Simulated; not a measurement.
# Cs3Bi2Pt6Cl3, a composed functional: a self-consistent calculation at fixed positions

Program: an electronic-structure code (development build), plane waves with its own PAW datasets. The cell is a known structure type with other elements put in, at an estimated volume. It was generated, and needn't be a real material.

## Input

Lengths are in Å, energies in eV and positions fractional. Keys for the starting density, mixing and convergence are left out.

```yaml
crystal:
  lattice:
    - [3.623845, 6.276683, 0.0]
    - [-3.623845, 6.276683, 0.0]
    - [0.0, 0.0, 8.810789]
  atoms:
    - { symbol: Cs, position: [0.33333, 0.33334, 0.3107] }
    - { symbol: Cs, position: [0.66667, 0.66666, 0.6893] }
    - { symbol: Bi, position: [0.33333, 0.33334, 0.83008] }
    - { symbol: Bi, position: [0.66667, 0.66666, 0.16992] }
    - { symbol: Cs, position: [0.0, 0.0, 0.0] }
    - { symbol: Pt, position: [0.1647, 0.1647, 0.66812] }
    - { symbol: Pt, position: [0.6706, 0.1647, 0.66812] }
    - { symbol: Pt, position: [0.1647, 0.6706, 0.66812] }
    - { symbol: Pt, position: [0.3294, 0.8353, 0.33188] }
    - { symbol: Pt, position: [0.8353, 0.8353, 0.33188] }
    - { symbol: Pt, position: [0.8353, 0.3294, 0.33188] }
    - { symbol: Cl, position: [0.5, 0.0, 0.0] }
    - { symbol: Cl, position: [0.5, 0.5, 0.0] }
    - { symbol: Cl, position: [0.0, 0.5, 0.0] }
kpoints:
  mp_grid: { grid: [3, 3, 2], shift: [0.0, 0.0, 0.5] }
magnetization:
  spin_polarized: false
scf:
  occupations: { method: cold, width: 0.1486 }
  lower_state_search: "off"
hamiltonian:
  pseudopotentials: { kind: paw }
  xc:
    exchange: { pbe: { weight: 1.0, kappa: 0.725, mu: 0.1779 } }
    correlation: pbesol
basis:
  ecutwfc: 420
```

## Result

- Free energy: -119632.6581 eV per cell, -8545.1899 eV per atom (its zero depends on the PAW datasets)
- Energy extrapolated to zero smearing: -119632.6717 eV per cell
- Valence electrons: 186
- k-points at the start of the run: 4
- Spin: not polarised

Electrons near each atom are the smooth valence density's integral over a sphere (radii in Å: Cs 1.40, Bi 1.40, Pt 1.40, Cl 1.28). The spheres may overlap, only waves up to 11 Å⁻¹ are summed, and the values aren't ionic charges.

| Atom | Electrons |
|---|---|
| Cs 1 | 6.69 |
| Cs 2 | 6.69 |
| Bi 3 | 13.10 |
| Bi 4 | 13.10 |
| Cs 5 | 6.69 |
| Pt 6 | 16.75 |
| Pt 7 | 16.75 |
| Pt 8 | 16.75 |
| Pt 9 | 16.75 |
| Pt 10 | 16.75 |
| Pt 11 | 16.75 |
| Cl 12 | 6.29 |
| Cl 13 | 6.29 |
| Cl 14 | 6.29 |

Long-wave Fourier components of the smooth valence density, as its integral over the cell times exp(-iG·r), in electrons:

| h k l | d, Å | Re | Im |
|---|---|---|---|
| 0 0 1 | 8.811 | -15.5 | 0.00 |
| 1 1 0 | 6.277 | -1.27 | 0.00 |
| 0 1 0 | 6.277 | -1.27 | 0.00 |
| 1 0 0 | 6.277 | -1.27 | 0.00 |
| 0 1 1 | 5.112 | 19.2 | 0.00 |
| 0 1 -1 | 5.112 | -40.9 | 0.00 |
| 1 1 1 | 5.112 | -40.9 | 0.00 |
| 1 1 -1 | 5.112 | 19.2 | 0.00 |
| 1 0 1 | 5.112 | 19.2 | 0.00 |
| 1 0 -1 | 5.112 | -40.9 | 0.00 |
| 0 0 2 | 4.405 | -42.6 | 0.00 |
| 1 2 0 | 3.624 | 1.19 | 0.00 |
| 2 1 0 | 3.624 | 1.19 | 0.00 |
| 1 -1 0 | 3.624 | 1.19 | 0.00 |

This state isn't known to be the ground state.
